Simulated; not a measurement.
# U2Fe2Se6, r2SCAN: a self-consistent calculation at fixed positions

Program: an electronic-structure code (development build), plane waves with its own PAW datasets. The cell is a known structure type with other elements put in, at an estimated volume. It was generated, and needn't be a real material.

## Input

Lengths are in Å, energies in eV and positions fractional. Keys for the starting density, mixing and convergence are left out.

```yaml
crystal:
  lattice:
    - [3.99170093, 0.0, 0.0]
    - [1.99584996, -6.09352686, 0.0]
    - [0.0, 0.0, -9.14855541]
  atoms:
    - { symbol: U, position: [0.75591, 0.48818, 0.75], spin: 2.0 }
    - { symbol: U, position: [0.24409, 0.51182, 0.25], spin: -2.0 }
    - { symbol: Fe, position: [0.0, 0.0, 0.0], spin: 4.0 }
    - { symbol: Fe, position: [0.0, 0.0, 0.5], spin: -4.0 }
    - { symbol: Se, position: [0.35875, 0.2825, 0.94321], spin: 0.0 }
    - { symbol: Se, position: [0.64125, 0.7175, 0.44321], spin: 0.0 }
    - { symbol: Se, position: [0.64125, 0.7175, 0.05679], spin: 0.0 }
    - { symbol: Se, position: [0.35875, 0.2825, 0.55679], spin: 0.0 }
    - { symbol: Se, position: [0.08305, 0.8339, 0.75], spin: 0.0 }
    - { symbol: Se, position: [0.91695, 0.1661, 0.25], spin: 0.0 }
kpoints:
  mp_grid: { grid: [5, 3, 2], shift: [0.5, 0.0, 0.0] }
magnetization:
  spin_polarized: true
scf:
  occupations: { method: fermi_dirac }
hamiltonian:
  pseudopotentials: { kind: paw }
  xc: r2scan
basis:
  ecutwfc: 500
```

## Result

- Free energy: -70049.3720 eV per cell, -7004.9372 eV per atom (its zero depends on the PAW datasets)
- Energy extrapolated to zero smearing: -70049.3146 eV per cell
- Valence electrons: 156
- k-points at the start of the run: 16
- Spin: collinear
- Total spin moment of the cell: about 0.0 μB

Electrons near each atom are the smooth valence density's integral over a sphere (radii in Å: U 1.40, Fe 1.40, Se 1.40). The spheres may overlap, only waves up to 11 Å⁻¹ are summed, and the values aren't ionic charges. The spin moments are the program's own, from other spheres that don't overlap.

| Atom | Electrons | Spin moment, μB |
|---|---|---|
| U 1 | 10.77 | 2.07 |
| U 2 | 10.77 | -2.07 |
| Fe 3 | 15.17 | 3.39 |
| Fe 4 | 15.17 | -3.39 |
| Se 5 | 15.15 | 0.03 |
| Se 6 | 15.15 | -0.03 |
| Se 7 | 15.16 | 0.08 |
| Se 8 | 15.16 | -0.08 |
| Se 9 | 15.24 | -0.04 |
| Se 10 | 15.24 | 0.04 |

Long-wave Fourier components of the smooth valence density, as the integral over the cell of the density times exp(-iG·r), in electrons:

| h k l | d, Å | Re | Im |
|---|---|---|---|
| 0 1 0 | 6.093 | 10.3 | 0.00 |
| 0 1 1 | 5.072 | -3.56 | 0.01 |
| 0 1 -1 | 5.072 | 3.56 | 0.01 |
| 0 0 2 | 4.574 | 22.8 | 0.00 |
| 1 0 0 | 3.793 | 15.8 | 0.00 |
| 1 1 0 | 3.793 | 15.8 | 0.00 |
| 0 1 2 | 3.658 | 19.4 | 0.00 |
| 0 1 -2 | 3.658 | 19.4 | 0.00 |
| 1 0 1 | 3.504 | 11.4 | 0.00 |
| 1 0 -1 | 3.504 | -11.4 | 0.00 |
| 1 1 1 | 3.504 | -11.4 | 0.00 |
| 1 1 -1 | 3.504 | 11.4 | 0.00 |
| 0 2 0 | 3.047 | -17.4 | 0.00 |
| 1 0 2 | 2.920 | -17.1 | 0.00 |

This state isn't known to be the ground state. An open f shell has many self-consistent states, and a run often ends in a higher one.
